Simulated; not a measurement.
# Sn2La6, PBE: a self-consistent calculation at fixed positions

Program: an electronic-structure code (development build), plane waves with its own PAW datasets. The cell is a crystal's, with a point defect. It was generated, and needn't be a real material.

## Input

Lengths are in Å, energies in eV and positions fractional. Keys for the starting density, mixing and convergence are left out.

```yaml
crystal:
  lattice:
    - [5.224382, 0.005833, -5.205263]
    - [-0.000113, 5.213663, -0.005946]
    - [5.23089, -0.006059, 5.211771]
  atoms:
    - { symbol: Sn, position: [0.972051, 0.944375, 0.976276] }
    - { symbol: La, position: [0.546307, 0.029615, 0.528334] }
    - { symbol: Sn, position: [0.258798, 0.511461, 0.752114] }
    - { symbol: La, position: [0.737665, 0.52805, 0.267862] }
    - { symbol: La, position: [0.024254, 0.952993, 0.52421] }
    - { symbol: La, position: [0.493146, 0.008784, 0.997868] }
    - { symbol: La, position: [0.270629, 0.488192, 0.269724] }
    - { symbol: La, position: [0.706051, 0.553263, 0.758915] }
kpoints:
  mp_grid: { grid: [3, 4, 3], shift: [0.0, 0.5, 0.5] }
magnetization:
  spin_polarized: false
scf:
  occupations: { method: fermi_dirac }
  lower_state_search: "off"
hamiltonian:
  pseudopotentials: { kind: paw }
  xc: pbe
basis:
  ecutwfc: 420
```

## Result

- Free energy: -49550.5943 eV per cell, -6193.8243 eV per atom (its zero depends on the PAW datasets)
- Energy extrapolated to zero smearing: -49550.4227 eV per cell
- Valence electrons: 94
- k-points at the start of the run: 18
- Spin: not polarised

Electrons near each atom are the smooth valence density's integral over a sphere (radii in Å: Sn 1.40, La 1.40). The spheres may overlap, only waves up to 11 Å⁻¹ are summed, and the values aren't ionic charges.

| Atom | Electrons |
|---|---|
| Sn 1 | 12.16 |
| La 2 | 8.34 |
| Sn 3 | 12.18 |
| La 4 | 8.28 |
| La 5 | 8.23 |
| La 6 | 8.26 |
| La 7 | 8.22 |
| La 8 | 8.34 |

Long-wave Fourier components of the smooth valence density, as the integral over the cell of the density times exp(-iG·r), in electrons:

| h k l | d, Å | Re | Im |
|---|---|---|---|
| 0 0 1 | 7.384 | 2.16 | 8.68 |
| 1 0 0 | 7.375 | -1.48 | -0.74 |
| 1 0 1 | 5.228 | 7.18 | 1.29 |
| 0 1 0 | 5.214 | -0.57 | 8.45 |
| 1 0 -1 | 5.208 | -0.27 | 0.65 |
| 0 1 -1 | 4.262 | 7.75 | 2.91 |
| 1 1 0 | 4.260 | 3.97 | 13.2 |
| 0 1 1 | 4.256 | 2.15 | 2.16 |
| 1 -1 0 | 4.254 | 9.83 | 0.81 |
| 0 0 2 | 3.692 | -0.71 | 2.82 |
| 1 -1 1 | 3.692 | -0.28 | 1.04 |
| 1 1 1 | 3.692 | -3.09 | 3.57 |
| 1 1 -1 | 3.689 | 7.74 | -0.81 |
| 2 0 0 | 3.687 | -0.53 | -2.04 |

This state isn't known to be the ground state.
